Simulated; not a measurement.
# Cu7, a composed functional +U: a self-consistent calculation at fixed positions

Program: an electronic-structure code (development build), plane waves with its own PAW datasets. The cell is a crystal's, with a point defect. It was generated, and needn't be a real material.

## Input

Lengths are in Å, energies in eV and positions fractional. Keys for the starting density, mixing and convergence are left out.

```yaml
crystal:
  lattice:
    - [-0.029087, 3.741305, 3.686065]
    - [1.881044, -1.905014, 3.705883]
    - [3.750123, 3.740833, -0.028615]
  atoms:
    - { symbol: Cu, position: [0.966359, 0.015979, 0.073059] }
    - { symbol: Cu, position: [0.995776, 0.001361, 0.488429] }
    - { symbol: Cu, position: [0.970964, 0.509648, 0.768154] }
    - { symbol: Cu, position: [0.948826, 0.490337, 0.287144] }
    - { symbol: Cu, position: [0.489992, 0.011661, 0.027273] }
    - { symbol: Cu, position: [0.481196, 0.487534, 0.762438] }
    - { symbol: Cu, position: [0.524024, 0.508473, 0.246403] }
kpoints:
  mp_grid: { grid: [4, 4, 4], shift: [0.5, 0.0, 0.5] }
magnetization:
  spin_polarized: false
scf:
  occupations: { method: fermi_dirac }
  lower_state_search: "off"
hamiltonian:
  pseudopotentials: { kind: paw }
  xc: { exchange: { b88: 0.56, pbe: 0.44 }, correlation: pbesol }
  hubbard:
    projectors: all-electron-ortho-atomic
    sites: [{ species: Cu, l: d, u_eff: 3.43 }]
basis:
  ecutwfc: 420
```

## Result

- Free energy: -46444.0001 eV per cell, -6634.8572 eV per atom (its zero depends on the PAW datasets)
- Energy extrapolated to zero smearing: -46443.9709 eV per cell
- Valence electrons: 133
- k-points at the start of the run: 32
- Spin: not polarised

Electrons near each atom are the smooth valence density's integral over a sphere (radii in Å: Cu 1.40). The spheres may overlap, only waves up to 11 Å⁻¹ are summed, and the values aren't ionic charges.

| Atom | Electrons |
|---|---|
| Cu 1 | 18.54 |
| Cu 2 | 18.53 |
| Cu 3 | 18.45 |
| Cu 4 | 18.63 |
| Cu 5 | 18.45 |
| Cu 6 | 18.42 |
| Cu 7 | 18.55 |

Eigenvalues of the Hubbard occupation matrices (for one spin):

- Cu 1 3d: 0.98 0.98 0.99 0.99 1.00
- Cu 2 3d: 0.98 0.98 0.99 0.99 1.00
- Cu 3 3d: 0.98 0.98 0.99 0.99 0.99
- Cu 4 3d: 0.98 0.98 0.99 0.99 0.99
- Cu 5 3d: 0.98 0.98 0.99 0.99 1.00
- Cu 6 3d: 0.98 0.98 0.99 0.99 0.99
- Cu 7 3d: 0.98 0.98 0.99 0.99 0.99

Long-wave Fourier components of the smooth valence density, as its integral over the cell times exp(-iG·r), in electrons:

| h k l | d, Å | Re | Im |
|---|---|---|---|
| 0 0 1 | 4.536 | 14.5 | -11.2 |
| 1 0 1 | 4.502 | -13.9 | -4.06 |
| 0 1 0 | 4.339 | -16.5 | -3.44 |
| 1 0 0 | 4.331 | 15.4 | 11.7 |
| 1 1 0 | 3.703 | 16.3 | -5.79 |
| 0 1 -1 | 3.438 | 14.5 | 8.70 |
| 1 1 1 | 3.408 | -22.7 | -3.91 |
| 1 -1 1 | 2.901 | -13.4 | -3.02 |
| 0 1 1 | 2.901 | 12.1 | -12.0 |
| 1 -1 0 | 2.673 | 14.0 | -4.87 |
| 1 0 2 | 2.648 | 10.8 | -2.10 |
| 1 0 -1 | 2.544 | -24.0 | 4.40 |
| 2 0 1 | 2.526 | 9.59 | -1.74 |
| 1 1 -1 | 2.524 | -4.00 | 8.07 |

This state isn't known to be the ground state.
